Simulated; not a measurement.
# Mg6Sb6, a composed functional: a self-consistent calculation at fixed positions

Program: an electronic-structure code (development build), plane waves with its own PAW datasets. The cell is a known structure type with other elements put in, then strained and with its atoms displaced. It was generated, and needn't be a real material.

## Input

Lengths are in Å, energies in eV and positions fractional. Keys for the starting density, mixing and convergence are left out.

```yaml
crystal:
  lattice:
    - [3.900512, 0.002549, -0.001277]
    - [-1.948049, 3.376912, 0.001209]
    - [-0.006261, 0.003231, 19.085129]
  atoms:
    - { symbol: Mg, position: [0.991416, 0.976138, 0.996642] }
    - { symbol: Mg, position: [0.009472, 0.012171, 0.499724] }
    - { symbol: Mg, position: [0.332933, 0.643739, 0.165481] }
    - { symbol: Mg, position: [0.671999, 0.34893, 0.665045] }
    - { symbol: Mg, position: [0.326106, 0.660092, 0.831353] }
    - { symbol: Mg, position: [0.677308, 0.335963, 0.334824] }
    - { symbol: Sb, position: [0.99152, 0.012571, 0.126582] }
    - { symbol: Sb, position: [0.991392, 0.994675, 0.624507] }
    - { symbol: Sb, position: [0.323663, 0.664759, 0.292581] }
    - { symbol: Sb, position: [0.648301, 0.326547, 0.793985] }
    - { symbol: Sb, position: [0.331543, 0.648976, 0.953235] }
    - { symbol: Sb, position: [0.652562, 0.313642, 0.456371] }
kpoints:
  mp_grid: { grid: [5, 5, 1], shift: [0.5, 0.5, 0.5] }
magnetization:
  spin_polarized: false
scf:
  occupations: { method: gaussian, width: 0.1561 }
  lower_state_search: "off"
hamiltonian:
  pseudopotentials: { kind: paw }
  xc: { exchange: r2scan, correlation: pbe }
basis:
  ecutwfc: 500
```

## Result

- Free energy: -50535.7300 eV per cell, -4211.3108 eV per atom (its zero depends on the PAW datasets)
- Energy extrapolated to zero smearing: -50535.6815 eV per cell
- Valence electrons: 150
- k-points at the start of the run: 13
- Spin: not polarised

Electrons near each atom are the smooth valence density's integral over a sphere (radii in Å: Mg 1.40, Sb 1.40). The spheres may overlap, only waves up to 11 Å⁻¹ are summed, and the values aren't ionic charges.

| Atom | Electrons |
|---|---|
| Mg 1 | 9.71 |
| Mg 2 | 9.80 |
| Mg 3 | 9.84 |
| Mg 4 | 9.76 |
| Mg 5 | 9.93 |
| Mg 6 | 9.86 |
| Sb 7 | 13.57 |
| Sb 8 | 13.59 |
| Sb 9 | 13.55 |
| Sb 10 | 13.57 |
| Sb 11 | 13.58 |
| Sb 12 | 13.58 |

Long-wave Fourier components of the smooth valence density, as its integral over the cell times exp(-iG·r), in electrons:

| h k l | d, Å | Re | Im |
|---|---|---|---|
| 0 0 1 | 19.085 | -0.31 | 0.39 |
| 0 0 2 | 9.543 | -0.32 | 1.80 |
| 0 0 3 | 6.362 | -1.21 | 1.14 |
| 0 0 4 | 4.771 | -3.20 | 1.25 |
| 0 0 5 | 3.817 | 0.36 | 1.32 |
| 1 0 0 | 3.380 | -0.14 | -0.23 |
| 0 1 0 | 3.378 | -1.59 | -1.63 |
| 1 -1 0 | 3.376 | 1.74 | 1.40 |
| 1 0 -1 | 3.328 | 11.1 | -22.5 |
| 1 0 1 | 3.328 | -10.8 | -24.9 |
| 0 1 1 | 3.327 | 7.96 | 24.7 |
| 0 1 -1 | 3.326 | -12.2 | 24.8 |
| 1 -1 -1 | 3.325 | -11.3 | 23.8 |
| 1 -1 1 | 3.324 | 14.7 | 26.1 |

This state isn't known to be the ground state.
